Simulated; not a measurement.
# Tl2Au6Rb4, PBE: a self-consistent calculation at fixed positions

Program: an electronic-structure code (development build), plane waves with its own PAW datasets. The cell matches entry 4302645 of the Crystallography Open Database, at 0.979 times its volume per atom.

## Input

Lengths are in Å, energies in eV and positions fractional. Keys for the starting density, mixing and convergence are left out.

```yaml
crystal:
  lattice:
    - [5.619081, 0.0, 0.0]
    - [0.0, 6.693136, 0.0]
    - [0.0, 0.0, 8.979747]
  atoms:
    - { symbol: Tl, position: [0.25, 0.5, 0.57444] }
    - { symbol: Tl, position: [0.75, 0.5, 0.42556] }
    - { symbol: Au, position: [0.25, 0.20949, 0.78478] }
    - { symbol: Au, position: [0.25, 0.79051, 0.78478] }
    - { symbol: Au, position: [0.75, 0.79051, 0.21522] }
    - { symbol: Au, position: [0.75, 0.20949, 0.21522] }
    - { symbol: Au, position: [0.0, 0.0, 0.0] }
    - { symbol: Au, position: [0.5, 0.0, 0.0] }
    - { symbol: Rb, position: [0.25, 0.0, 0.3741] }
    - { symbol: Rb, position: [0.75, 0.0, 0.6259] }
    - { symbol: Rb, position: [0.25, 0.5, 0.1328] }
    - { symbol: Rb, position: [0.75, 0.5, 0.8672] }
kpoints:
  mp_grid: { grid: [3, 3, 2], shift: [0.5, 0.5, 0.0] }
magnetization:
  spin_polarized: false
scf:
  occupations: { method: fermi_dirac }
  lower_state_search: "off"
hamiltonian:
  pseudopotentials: { kind: paw }
  xc: pbe
basis:
  ecutwfc: 420
```

## Result

- Free energy: -114856.6350 eV per cell, -9571.3863 eV per atom (its zero depends on the PAW datasets)
- Energy extrapolated to zero smearing: -114856.6140 eV per cell
- Valence electrons: 176
- k-points at the start of the run: 8
- Spin: not polarised

Electrons near each atom are the smooth valence density's integral over a sphere (radii in Å: Tl 1.40, Au 1.40, Rb 1.40). The spheres may overlap, only waves up to 11 Å⁻¹ are summed, and the values aren't ionic charges.

| Atom | Electrons |
|---|---|
| Tl 1 | 11.37 |
| Tl 2 | 11.37 |
| Au 3 | 17.88 |
| Au 4 | 17.88 |
| Au 5 | 17.88 |
| Au 6 | 17.88 |
| Au 7 | 17.89 |
| Au 8 | 17.89 |
| Rb 9 | 7.48 |
| Rb 10 | 7.48 |
| Rb 11 | 7.48 |
| Rb 12 | 7.48 |

Long-wave Fourier components of the smooth valence density, as its integral over the cell times exp(-iG·r), in electrons:

| h k l | d, Å | Re | Im |
|---|---|---|---|
| 0 0 1 | 8.980 | 29.6 | 0.00 |
| 0 1 0 | 6.693 | 29.0 | 0.00 |
| 0 1 1 | 5.366 | 36.1 | 0.00 |
| 0 1 -1 | 5.366 | 36.1 | 0.00 |
| 1 0 1 | 4.763 | 51.5 | 0.00 |
| 1 0 -1 | 4.763 | -51.5 | 0.00 |
| 0 0 2 | 4.490 | -14.7 | 0.00 |
| 1 1 1 | 3.881 | 6.26 | 0.00 |
| 1 1 -1 | 3.881 | -6.26 | 0.00 |
| 1 -1 1 | 3.881 | 6.26 | 0.00 |
| 1 -1 -1 | 3.881 | -6.26 | 0.00 |
| 0 1 2 | 3.729 | 5.86 | 0.00 |
| 0 1 -2 | 3.729 | 5.86 | 0.00 |
| 1 0 2 | 3.508 | 9.33 | 0.00 |

This state isn't known to be the ground state.
